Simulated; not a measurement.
# Cr2Si2Yb, PBE0: a self-consistent calculation at fixed positions

Program: an electronic-structure code (development build), plane waves with its own PAW datasets. The cell is a known structure type with other elements put in, at an estimated volume. It was generated, and needn't be a real material.

## Input

Lengths are in Å, energies in eV and positions fractional. Keys for the starting density, mixing and convergence are left out.

```yaml
crystal:
  lattice:
    - [0.0, 3.865444, 0.0]
    - [3.865444, 0.0, 0.0]
    - [1.932722, 1.932722, -4.92445]
  atoms:
    - { symbol: Cr, position: [0.75, 0.25, 0.5], spin: -3.0 }
    - { symbol: Cr, position: [0.25, 0.75, 0.5], spin: 3.0 }
    - { symbol: Si, position: [0.368, 0.368, 0.264], spin: 0.0 }
    - { symbol: Si, position: [0.632, 0.632, 0.736], spin: 0.0 }
    - { symbol: Yb, position: [0.0, 0.0, 0.0], spin: 1.0 }
kpoints:
  mp_grid: { grid: [5, 5, 4], shift: [0, 0, 0] }
magnetization:
  spin_polarized: true
scf:
  occupations: { method: fermi_dirac }
hamiltonian:
  pseudopotentials: { kind: paw }
  xc: pbe0
basis:
  ecutwfc: 420
```

## Result

- Free energy: -21818.5195 eV per cell, -4363.7039 eV per atom (its zero depends on the PAW datasets)
- Energy extrapolated to zero smearing: -21818.5122 eV per cell
- Valence electrons: 60
- k-points at the start of the run: 33
- Spin: collinear
- Total spin moment of the cell: about 0.9 μB

Electrons near each atom are the smooth valence density's integral over a sphere (radii in Å: Cr 1.40, Si 1.40, Yb 1.40). The spheres may overlap, only waves up to 11 Å⁻¹ are summed, and the values aren't ionic charges. The spin moments are the program's own, from other spheres that don't overlap.

| Atom | Electrons | Spin moment, μB |
|---|---|---|
| Cr 1 | 14.07 | -2.51 |
| Cr 2 | 14.07 | 2.47 |
| Si 3 | 4.13 | 0.00 |
| Si 4 | 4.13 | 0.00 |
| Yb 5 | 21.92 | 0.99 |

Long-wave Fourier components of the smooth valence density, as its integral over the cell times exp(-iG·r), in electrons:

| h k l | d, Å | Re | Im |
|---|---|---|---|
| 0 0 1 | 4.924 | -4.05 | 0.00 |
| 0 1 0 | 3.598 | 15.6 | 0.00 |
| 0 1 1 | 3.598 | 15.6 | 0.00 |
| 1 0 0 | 3.598 | 15.6 | 0.00 |
| 1 0 1 | 3.598 | 15.6 | 0.00 |
| 1 1 1 | 2.733 | -0.73 | 0.00 |
| 1 -1 0 | 2.733 | -0.73 | 0.00 |
| 0 1 2 | 2.502 | 15.3 | 0.00 |
| 0 1 -1 | 2.502 | 15.3 | 0.00 |
| 1 0 2 | 2.502 | 15.3 | 0.00 |
| 1 0 -1 | 2.502 | 15.3 | 0.00 |
| 0 0 2 | 2.462 | 29.2 | 0.00 |
| 1 1 0 | 2.390 | 29.4 | 0.00 |
| 1 1 2 | 2.390 | 29.4 | 0.00 |

This state isn't known to be the ground state.
